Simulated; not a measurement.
# Li4C6Zr2, r2SCAN: a self-consistent calculation at fixed positions

Program: an electronic-structure code (development build), plane waves with its own PAW datasets. The cell is a known structure type with other elements put in, at an estimated volume. It was generated, and needn't be a real material.

## Input

Lengths are in Å, energies in eV and positions fractional. Keys for the starting density, mixing and convergence are left out.

```yaml
crystal:
  lattice:
    - [2.643268, 4.413298, 0.0]
    - [2.643268, -4.413298, 0.0]
    - [2.02496, 0.0, -4.889164]
  atoms:
    - { symbol: Li, position: [0.733, 0.267, 0.75] }
    - { symbol: Li, position: [0.267, 0.733, 0.25] }
    - { symbol: C, position: [0.5, 0.0, 0.5] }
    - { symbol: C, position: [0.0, 0.5, 0.0] }
    - { symbol: Zr, position: [0.0919, 0.9081, 0.75] }
    - { symbol: Zr, position: [0.9081, 0.0919, 0.25] }
    - { symbol: C, position: [0.8394, 0.6762, 0.5221] }
    - { symbol: C, position: [0.3238, 0.1606, 0.9779] }
    - { symbol: C, position: [0.1606, 0.3238, 0.4779] }
    - { symbol: C, position: [0.6762, 0.8394, 0.0221] }
    - { symbol: Li, position: [0.4195, 0.5805, 0.75] }
    - { symbol: Li, position: [0.5805, 0.4195, 0.25] }
kpoints:
  mp_grid: { grid: [4, 4, 4], shift: [0.0, 0.0, 0.5] }
magnetization:
  spin_polarized: false
scf:
  occupations: { method: fermi_dirac, width: 0.1303 }
  lower_state_search: "off"
hamiltonian:
  pseudopotentials: { kind: paw }
  xc: r2scan
basis:
  ecutwfc: 500
```

## Result

- Free energy: -10704.8922 eV per cell, -892.0743 eV per atom (its zero depends on the PAW datasets)
- Energy extrapolated to zero smearing: -10704.7294 eV per cell
- Valence electrons: 60
- k-points at the start of the run: 20
- Spin: not polarised

Electrons near each atom are the smooth valence density's integral over a sphere (radii in Å: Li 1.40, C 1.06, Zr 1.40). The spheres may overlap, only waves up to 11 Å⁻¹ are summed, and the values aren't ionic charges.

| Atom | Electrons |
|---|---|
| Li 1 | 3.85 |
| Li 2 | 3.85 |
| C 3 | 3.76 |
| C 4 | 3.76 |
| Zr 5 | 11.22 |
| Zr 6 | 11.22 |
| C 7 | 3.64 |
| C 8 | 3.64 |
| C 9 | 3.64 |
| C 10 | 3.64 |
| Li 11 | 3.79 |
| Li 12 | 3.79 |

Long-wave Fourier components of the smooth valence density, as its integral over the cell times exp(-iG·r), in electrons:

| h k l | d, Å | Re | Im |
|---|---|---|---|
| 1 -1 0 | 4.413 | 4.91 | 0.00 |
| 0 1 0 | 4.274 | 9.82 | 0.00 |
| 1 0 0 | 4.274 | 9.82 | 0.00 |
| 0 1 1 | 3.936 | -6.48 | 0.00 |
| 1 0 1 | 3.936 | 6.48 | 0.00 |
| 1 -1 1 | 3.276 | 10.8 | 0.00 |
| 1 -1 -1 | 3.276 | -10.8 | 0.00 |
| 0 1 -1 | 2.788 | 4.00 | 0.00 |
| 1 0 -1 | 2.788 | -4.00 | 0.00 |
| 1 -2 0 | 2.520 | -0.53 | 0.00 |
| 2 -1 0 | 2.520 | -0.53 | 0.00 |
| 0 1 2 | 2.516 | -2.44 | 0.00 |
| 1 0 2 | 2.516 | -2.44 | 0.00 |
| 1 -2 -1 | 2.445 | -5.14 | 0.00 |

This state isn't known to be the ground state.
